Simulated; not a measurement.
# O6Ba2B2CaF, r2SCAN: a self-consistent calculation at fixed positions

Program: an electronic-structure code (development build), plane waves with its own PAW datasets. The cell is a crystal's, with a point defect. It was generated, and needn't be a real material.

## Input

Lengths are in Å, energies in eV and positions fractional. Keys for the starting density, mixing and convergence are left out.

```yaml
crystal:
  lattice:
    - [-0.059633, 5.665194, 0.028063]
    - [5.099631, -2.885489, -0.040053]
    - [-1.643144, 2.819885, -6.040815]
  atoms:
    - { symbol: O, position: [0.271334, 0.389785, 0.823968] }
    - { symbol: O, position: [0.71474, 0.622351, 0.174202] }
    - { symbol: Ba, position: [0.217994, 0.740658, 0.320418] }
    - { symbol: Ba, position: [0.796862, 0.270252, 0.681831] }
    - { symbol: O, position: [0.294989, 0.749987, 0.71401] }
    - { symbol: O, position: [0.260136, 0.207639, 0.2541] }
    - { symbol: O, position: [0.702501, 0.232221, 0.26973] }
    - { symbol: O, position: [0.724915, 0.749084, 0.712371] }
    - { symbol: B, position: [0.407375, 0.597304, 0.745425] }
    - { symbol: B, position: [0.553826, 0.362876, 0.245964] }
    - { symbol: Ca, position: [0.998585, 0.009047, 0.997994] }
    - { symbol: F, position: [0.407128, 0.942552, 0.921285] }
kpoints:
  mp_grid: { grid: [4, 4, 3], shift: [0.0, 0.0, 0.0] }
magnetization:
  spin_polarized: false
scf:
  occupations: { method: fermi_dirac }
  lower_state_search: "off"
hamiltonian:
  pseudopotentials: { kind: paw }
  xc: r2scan
basis:
  ecutwfc: 500
```

## Result

- Free energy: -18296.7555 eV per cell, -1524.7296 eV per atom (its zero depends on the PAW datasets)
- Energy extrapolated to zero smearing: -18296.6936 eV per cell
- Valence electrons: 79
- k-points at the start of the run: 26
- Spin: not polarised

Electrons near each atom are the smooth valence density's integral over a sphere (radii in Å: O 0.95, Ba 1.40, B 1.15, Ca 1.40, F 0.96). The spheres may overlap, only waves up to 11 Å⁻¹ are summed, and the values aren't ionic charges.

| Atom | Electrons |
|---|---|
| O 1 | 5.96 |
| O 2 | 5.74 |
| Ba 3 | 7.32 |
| Ba 4 | 7.33 |
| O 5 | 5.84 |
| O 6 | 5.82 |
| O 7 | 5.78 |
| O 8 | 5.76 |
| B 9 | 5.15 |
| B 10 | 4.31 |
| Ca 11 | 8.47 |
| F 12 | 6.81 |

Long-wave Fourier components of the smooth valence density, as its integral over the cell times exp(-iG·r), in electrons:

| h k l | d, Å | Re | Im |
|---|---|---|---|
| 0 0 1 | 6.063 | 9.63 | 2.89 |
| 0 1 0 | 4.905 | 3.19 | 2.01 |
| 1 -1 1 | 4.790 | -4.25 | -3.85 |
| 1 0 0 | 4.732 | -4.48 | -3.89 |
| 1 -1 0 | 4.406 | -0.21 | -0.55 |
| 0 1 -1 | 4.394 | 16.8 | 0.01 |
| 1 0 1 | 4.315 | 3.44 | -4.99 |
| 0 1 1 | 3.415 | -0.53 | -0.15 |
| 1 0 -1 | 3.333 | -2.49 | -1.54 |
| 1 -1 2 | 3.332 | 0.99 | -6.40 |
| 0 0 2 | 3.031 | -20.8 | 1.83 |
| 1 -1 -1 | 2.964 | 18.9 | 1.54 |
| 0 1 -2 | 2.931 | 8.94 | -2.99 |
| 1 -2 1 | 2.929 | 2.77 | -2.32 |

This state isn't known to be the ground state.
